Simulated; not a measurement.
# Ni2Si2Bi, a composed functional: a self-consistent calculation at fixed positions

Program: an electronic-structure code (development build), plane waves with its own PAW datasets. The cell is a crystal's, with a point defect. It was generated, and needn't be a real material.

## Input

Lengths are in Å, energies in eV and positions fractional. Keys for the starting density, mixing and convergence are left out.

```yaml
crystal:
  lattice:
    - [0.047573, 4.032365, 0.022499]
    - [4.052672, 0.047573, -0.040948]
    - [2.09979, 2.012679, -4.867479]
  atoms:
    - { symbol: Ni, position: [0.244073, 0.721443, 0.559522] }
    - { symbol: Ni, position: [0.793348, 0.313346, 0.444624] }
    - { symbol: Si, position: [0.381942, 0.338528, 0.266861] }
    - { symbol: Si, position: [0.534283, 0.608666, 0.752774] }
    - { symbol: Bi, position: [0.963679, 0.052516, 0.059465] }
kpoints:
  mp_grid: { grid: [5, 5, 4], shift: [0.5, 0.5, 0.0] }
magnetization:
  spin_polarized: false
scf:
  occupations: { method: fermi_dirac }
  lower_state_search: "off"
hamiltonian:
  pseudopotentials: { kind: paw }
  xc: { exchange: slater, correlation: vwn5 }
basis:
  ecutwfc: 420
```

## Result

- Free energy: -24850.4494 eV per cell, -4970.0899 eV per atom (its zero depends on the PAW datasets)
- Energy extrapolated to zero smearing: -24850.4088 eV per cell
- Valence electrons: 59
- k-points at the start of the run: 51
- Spin: not polarised

Electrons near each atom are the smooth valence density's integral over a sphere (radii in Å: Ni 1.38, Si 1.40, Bi 1.40). The spheres may overlap, only waves up to 11 Å⁻¹ are summed, and the values aren't ionic charges.

| Atom | Electrons |
|---|---|
| Ni 1 | 18.13 |
| Ni 2 | 17.96 |
| Si 3 | 3.75 |
| Si 4 | 4.40 |
| Bi 5 | 12.90 |

Long-wave Fourier components of the smooth valence density, as its integral over the cell times exp(-iG·r), in electrons:

| h k l | d, Å | Re | Im |
|---|---|---|---|
| 0 0 1 | 4.857 | -19.6 | -3.72 |
| 0 1 1 | 3.767 | 2.65 | -6.24 |
| 1 0 0 | 3.739 | 10.9 | 0.79 |
| 0 1 0 | 3.712 | -1.67 | -2.54 |
| 1 0 1 | 3.708 | 14.2 | -2.46 |
| 1 1 1 | 2.892 | -17.5 | 3.69 |
| 1 -1 0 | 2.824 | -18.3 | 4.33 |
| 0 1 2 | 2.555 | 14.4 | -7.04 |
| 1 0 -1 | 2.539 | -6.41 | 5.16 |
| 1 0 2 | 2.510 | -6.80 | -0.99 |
| 0 1 -1 | 2.505 | 22.1 | -0.96 |
| 1 1 2 | 2.492 | 26.6 | -10.8 |
| 1 1 0 | 2.478 | 28.0 | -5.56 |
| 1 -1 -1 | 2.466 | 27.9 | 5.05 |

This state isn't known to be the ground state.
